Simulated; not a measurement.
# Pd5I2Al, r2SCAN with spin-orbit coupling: a self-consistent calculation at fixed positions

Program: an electronic-structure code (development build), plane waves with its own PAW datasets. The cell is strained, with displaced atoms. It was generated, and needn't be a real material.

## Input

Lengths are in Å, energies in eV and positions fractional. Keys for the starting density, mixing and convergence are left out.

```yaml
crystal:
  lattice:
    - [0.009379, 4.18667, -0.009765]
    - [4.187479, 0.009379, 0.022263]
    - [2.044697, 2.121593, -10.175607]
  atoms:
    - { symbol: Pd, position: [0.988445, 0.021971, 0.992273], spin: 1, spin_axis: [0.19301, 0.20027, -0.96054] }
    - { symbol: I, position: [0.178465, 0.211258, 0.631482] }
    - { symbol: I, position: [0.825234, 0.838742, 0.344058] }
    - { symbol: Pd, position: [0.654602, 0.084352, 0.801677], spin: 1, spin_axis: [0.19301, 0.20027, -0.96054] }
    - { symbol: Pd, position: [0.142199, 0.545626, 0.825415], spin: 1, spin_axis: [0.19301, 0.20027, -0.96054] }
    - { symbol: Pd, position: [0.421553, 0.936433, 0.188961], spin: 1, spin_axis: [0.19301, 0.20027, -0.96054] }
    - { symbol: Pd, position: [0.916574, 0.36693, 0.175568], spin: 1, spin_axis: [0.19301, 0.20027, -0.96054] }
    - { symbol: Al, position: [0.463636, 0.453011, 0.990021] }
kpoints:
  mp_grid: { grid: [5, 5, 2], shift: [0.5, 0.5, 0.5] }
magnetization:
  noncollinear: true
  spin_orbit: true
scf:
  occupations: { method: fermi_dirac }
hamiltonian:
  pseudopotentials: { kind: paw_fr }
  xc: r2scan
basis:
  ecutwfc: 500
```

## Result

- Free energy: -50466.6219 eV per cell, -6308.3277 eV per atom (its zero depends on the PAW datasets)
- Energy extrapolated to zero smearing: -50466.5547 eV per cell
- Valence electrons: 127
- k-points at the start of the run: 50
- Spin: spinor wavefunctions, with every site's spin moment under 0.01 μB

Electrons near each atom are the smooth valence density's integral over a sphere (radii in Å: Pd 1.40, I 1.40, Al 1.40). The spheres may overlap, only waves up to 11 Å⁻¹ are summed, and the values aren't ionic charges.

| Atom | Electrons |
|---|---|
| Pd 1 | 17.34 |
| I 2 | 15.13 |
| I 3 | 15.18 |
| Pd 4 | 17.30 |
| Pd 5 | 17.36 |
| Pd 6 | 17.34 |
| Pd 7 | 17.36 |
| Al 8 | 2.05 |

Long-wave Fourier components of the smooth valence density, as its integral over the cell times exp(-iG·r), in electrons:

| h k l | d, Å | Re | Im |
|---|---|---|---|
| 0 0 1 | 10.181 | 27.6 | -0.21 |
| 0 0 2 | 5.091 | -30.7 | -0.58 |
| 0 1 0 | 4.110 | 24.7 | -12.1 |
| 1 0 1 | 4.105 | 24.7 | 2.39 |
| 1 0 0 | 4.097 | 24.7 | 1.62 |
| 0 1 1 | 4.093 | 22.1 | -9.94 |
| 0 1 -1 | 3.581 | -10.1 | 3.39 |
| 1 0 2 | 3.571 | -4.54 | -2.29 |
| 1 0 -1 | 3.556 | -6.77 | 0.68 |
| 0 1 2 | 3.547 | -18.7 | -0.31 |
| 0 0 3 | 3.394 | -14.4 | 4.98 |
| 1 1 1 | 2.967 | -13.2 | 2.60 |
| 1 -1 0 | 2.954 | -11.0 | 19.3 |
| 0 1 -2 | 2.935 | 24.3 | 1.12 |

This state isn't known to be the ground state.
